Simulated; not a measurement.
# F6KPbCs2, a composed functional: a self-consistent calculation at fixed positions

Program: an electronic-structure code (development build), plane waves with its own PAW datasets. The cell is a known structure type with other elements put in, then strained and with its atoms displaced. It was generated, and needn't be a real material.

## Input

Lengths are in Å, energies in eV and positions fractional. Keys for the starting density, mixing and convergence are left out.

```yaml
crystal:
  lattice:
    - [0.026209, 4.955549, 4.849224]
    - [4.699242, 0.033195, 4.842238]
    - [4.745774, 4.995095, -0.013337]
  atoms:
    - { symbol: F, position: [0.766304, 0.225516, 0.259448] }
    - { symbol: F, position: [0.22383, 0.769893, 0.251164] }
    - { symbol: F, position: [0.240748, 0.738269, 0.778279] }
    - { symbol: F, position: [0.749104, 0.230939, 0.781897] }
    - { symbol: F, position: [0.280984, 0.212671, 0.746769] }
    - { symbol: F, position: [0.775795, 0.77335, 0.228178] }
    - { symbol: K, position: [0.50003, 0.498184, 0.491562] }
    - { symbol: Pb, position: [0.00323, 0.015665, 0.991119] }
    - { symbol: Cs, position: [0.2383, 0.253655, 0.264835] }
    - { symbol: Cs, position: [0.740989, 0.768643, 0.724632] }
kpoints:
  mp_grid: { grid: [2, 2, 2], shift: [0, 0, 0] }
magnetization:
  spin_polarized: false
scf:
  occupations: { method: fermi_dirac, width: 0.089 }
hamiltonian:
  pseudopotentials: { kind: paw }
  xc:
    exchange: pbe
    correlation: pbe
    exx: { coeff: 0.358, omega: 0.223 }
basis:
  ecutwfc: 420
```

## Result

The hybrid ran on the mesh above. Its free energy and density were then corrected to a 3×3×3 mesh, by adding the change that a PBE run showed between the two meshes.

- Free energy: -29662.0439 eV per cell, -2966.2044 eV per atom (its zero depends on the PAW datasets)
- Valence electrons: 83
- k-points at the start of the run: 8
- Spin: not polarised

Electrons near each atom are the smooth valence density's integral over a sphere (radii in Å: F 0.96, K 1.40, Pb 1.40, Cs 1.40). The spheres may overlap, only waves up to 11 Å⁻¹ are summed, and the values aren't ionic charges.

| Atom | Electrons |
|---|---|
| F 1 | 6.72 |
| F 2 | 6.70 |
| F 3 | 6.70 |
| F 4 | 6.70 |
| F 5 | 6.71 |
| F 6 | 6.70 |
| K 7 | 7.92 |
| Pb 8 | 11.72 |
| Cs 9 | 6.68 |
| Cs 10 | 6.68 |

Long-wave Fourier components of the smooth valence density, as its integral over the cell times exp(-iG·r), in electrons:

| h k l | d, Å | Re | Im |
|---|---|---|---|
| 0 0 1 | 5.624 | 5.01 | 0.01 |
| 1 1 1 | 5.603 | 7.12 | -1.24 |
| 1 0 0 | 5.563 | 5.73 | -0.14 |
| 0 1 0 | 5.551 | 8.97 | -0.98 |
| 1 0 1 | 4.958 | 19.2 | -3.31 |
| 1 1 0 | 4.852 | 19.3 | 2.93 |
| 0 1 1 | 4.709 | 18.9 | 0.67 |
| 0 1 -1 | 3.470 | 10.1 | -0.35 |
| 2 1 1 | 3.466 | 10.3 | 1.79 |
| 1 1 2 | 3.440 | 9.94 | 4.54 |
| 1 -1 0 | 3.389 | 9.37 | -0.40 |
| 1 0 -1 | 3.386 | 9.76 | 3.40 |
| 1 2 1 | 3.372 | 9.91 | -2.41 |
| 1 0 2 | 2.984 | 2.65 | 0.57 |

This state isn't known to be the ground state.
